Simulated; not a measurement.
# Cd2F2O2H2, a composed functional: a self-consistent calculation at fixed positions

Program: an electronic-structure code (development build), plane waves with its own PAW datasets. The cell is a known structure type with other elements put in, at an estimated volume, with no exact symmetry. It was generated, and needn't be a real material.

## Input

Lengths are in Å, energies in eV and positions fractional. Keys for the starting density, mixing and convergence are left out.

```yaml
crystal:
  lattice:
    - [1.65178303, 2.87043628, 0.06902616]
    - [-1.6235322, 2.85412654, 0.05933736]
    - [0.02718819, 0.20795559, 9.36587476]
  atoms:
    - { symbol: Cd, position: [0.359811, 0.317227, 0.995771] }
    - { symbol: Cd, position: [0.629543, 0.683128, 0.500752] }
    - { symbol: F, position: [0.336944, 0.340151, 0.337504] }
    - { symbol: F, position: [0.635162, 0.696014, 0.838759] }
    - { symbol: O, position: [0.0273, 0.985093, 0.096134] }
    - { symbol: O, position: [0.0145, 0.033768, 0.603784] }
    - { symbol: H, position: [0.991025, 0.057419, 0.995524] }
    - { symbol: H, position: [0.012907, 0.984001, 0.506301] }
kpoints:
  mp_grid: { grid: [6, 6, 2], shift: [0.5, 0.5, 0.5] }
magnetization:
  spin_polarized: false
scf:
  occupations: { method: fermi_dirac }
  lower_state_search: "off"
hamiltonian:
  pseudopotentials: { kind: paw }
  xc: { exchange: { pbe: 0.56, rpbe: 0.44 }, correlation: pbe }
basis:
  ecutwfc: 420
```

## Result

- Free energy: -19298.1977 eV per cell, -2412.2747 eV per atom (its zero depends on the PAW datasets)
- Energy extrapolated to zero smearing: -19298.1977 eV per cell
- Valence electrons: 68
- k-points at the start of the run: 36
- Spin: not polarised

Electrons near each atom are the smooth valence density's integral over a sphere (radii in Å: Cd 1.40, F 0.96, O 0.95, H 0.66). The spheres may overlap, only waves up to 11 Å⁻¹ are summed, and the values aren't ionic charges.

| Atom | Electrons |
|---|---|
| Cd 1 | 19.06 |
| Cd 2 | 19.08 |
| F 3 | 6.63 |
| F 4 | 6.65 |
| O 5 | 5.89 |
| O 6 | 5.93 |
| H 7 | 1.19 |
| H 8 | 1.26 |

Long-wave Fourier components of the smooth valence density, as its integral over the cell times exp(-iG·r), in electrons:

| h k l | d, Å | Re | Im |
|---|---|---|---|
| 0 0 1 | 9.359 | 0.21 | 0.85 |
| 0 0 2 | 4.679 | 32.0 | 1.88 |
| 0 0 3 | 3.120 | 0.62 | 1.35 |
| 1 1 0 | 2.860 | -6.25 | -2.00 |
| 1 0 0 | 2.854 | -13.9 | -2.27 |
| 0 1 0 | 2.830 | -5.68 | -0.10 |
| 1 1 1 | 2.770 | 7.56 | 18.6 |
| 1 0 1 | 2.751 | -6.78 | -15.4 |
| 0 1 1 | 2.722 | -6.24 | -16.4 |
| 1 0 -1 | 2.710 | 7.31 | -14.0 |
| 1 1 -1 | 2.702 | -8.71 | 18.8 |
| 0 1 -1 | 2.696 | 7.51 | -18.0 |
| 1 1 2 | 2.490 | -6.49 | -12.5 |
| 1 0 2 | 2.467 | -9.49 | -13.3 |

This state isn't known to be the ground state.
